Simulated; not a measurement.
# Mg2Sb2SrPb2Ni3S2, PBE: a self-consistent calculation at fixed positions

Program: an electronic-structure code (development build), plane waves with its own PAW datasets. The cell is a stack of two films. It was generated, and needn't be a real material.

## Input

Lengths are in Å, energies in eV and positions fractional. Keys for the starting density, mixing and convergence are left out.

```yaml
crystal:
  lattice:
    - [5.206586, -0.040899, -0.115902]
    - [-2.638711, 4.635986, 0.298473]
    - [-0.274877, 0.658678, 12.226392]
  atoms:
    - { symbol: Mg, position: [0.073729, 0.606834, 0.057118], spin: 0.0 }
    - { symbol: Mg, position: [0.440099, 0.357421, 0.443952], spin: 0.0 }
    - { symbol: Sb, position: [0.102714, 0.664723, 0.404811], spin: 0.0 }
    - { symbol: Sb, position: [0.382808, 0.286182, 0.146247], spin: 0.0 }
    - { symbol: Sr, position: [0.771207, 0.961943, 0.266223], spin: 0.0 }
    - { symbol: Pb, position: [0.044578, 0.090858, 0.610521], spin: 0.0 }
    - { symbol: Pb, position: [0.391363, 0.744641, 0.848973], spin: 0.0 }
    - { symbol: Ni, position: [0.540566, 0.5725, 0.633554], spin: 2.0 }
    - { symbol: Ni, position: [0.367435, 0.279636, 0.828836], spin: 2.0 }
    - { symbol: Ni, position: [0.539146, 0.133979, 0.59515], spin: 2.0 }
    - { symbol: S, position: [0.775388, 0.48222, 0.729169], spin: 0.0 }
    - { symbol: S, position: [0.916224, 0.05273, 0.929915], spin: 0.0 }
kpoints:
  mp_grid: { grid: [4, 4, 2], shift: [0.0, 0.5, 0.5] }
magnetization:
  spin_polarized: true
scf:
  occupations: { method: fermi_dirac, width: 0.0856 }
hamiltonian:
  pseudopotentials: { kind: paw }
  xc: pbe
basis:
  ecutwfc: 420
```

## Result

- Free energy: -63496.8411 eV per cell, -5291.4034 eV per atom (its zero depends on the PAW datasets)
- Energy extrapolated to zero smearing: -63496.7790 eV per cell
- Valence electrons: 154
- k-points at the start of the run: 16
- Spin: collinear, with every site's spin moment under 0.01 μB

Electrons near each atom are the smooth valence density's integral over a sphere (radii in Å: Mg 1.40, Sb 1.40, Sr 1.40, Pb 1.40, Ni 1.38, S 1.32). The spheres may overlap, only waves up to 11 Å⁻¹ are summed, and the values aren't ionic charges.

| Atom | Electrons |
|---|---|
| Mg 1 | 8.67 |
| Mg 2 | 9.14 |
| Sb 3 | 13.05 |
| Sb 4 | 13.07 |
| Sr 5 | 8.04 |
| Pb 6 | 12.16 |
| Pb 7 | 12.05 |
| Ni 8 | 18.22 |
| Ni 9 | 17.70 |
| Ni 10 | 17.62 |
| S 11 | 5.85 |
| S 12 | 5.23 |

Long-wave Fourier components of the smooth valence density, as its integral over the cell times exp(-iG·r), in electrons:

| h k l | d, Å | Re | Im |
|---|---|---|---|
| 0 0 1 | 12.167 | -20.2 | 30.5 |
| 0 0 2 | 6.083 | -0.95 | -15.0 |
| 0 1 0 | 4.596 | -12.1 | -18.7 |
| 1 -1 0 | 4.551 | 21.6 | -14.3 |
| 1 0 0 | 4.504 | -33.7 | -21.8 |
| 0 1 1 | 4.457 | 7.31 | 1.01 |
| 1 -1 -1 | 4.394 | -1.86 | -5.14 |
| 1 0 1 | 4.243 | 11.3 | -37.6 |
| 1 0 -1 | 4.205 | 8.84 | 14.4 |
| 0 1 -1 | 4.157 | -10.8 | 3.56 |
| 1 -1 1 | 4.142 | -1.04 | 21.6 |
| 0 0 3 | 4.056 | -7.65 | 11.3 |
| 0 1 2 | 3.868 | -17.6 | -0.64 |
| 1 -1 -2 | 3.813 | -8.36 | 6.73 |

This state isn't known to be the ground state.
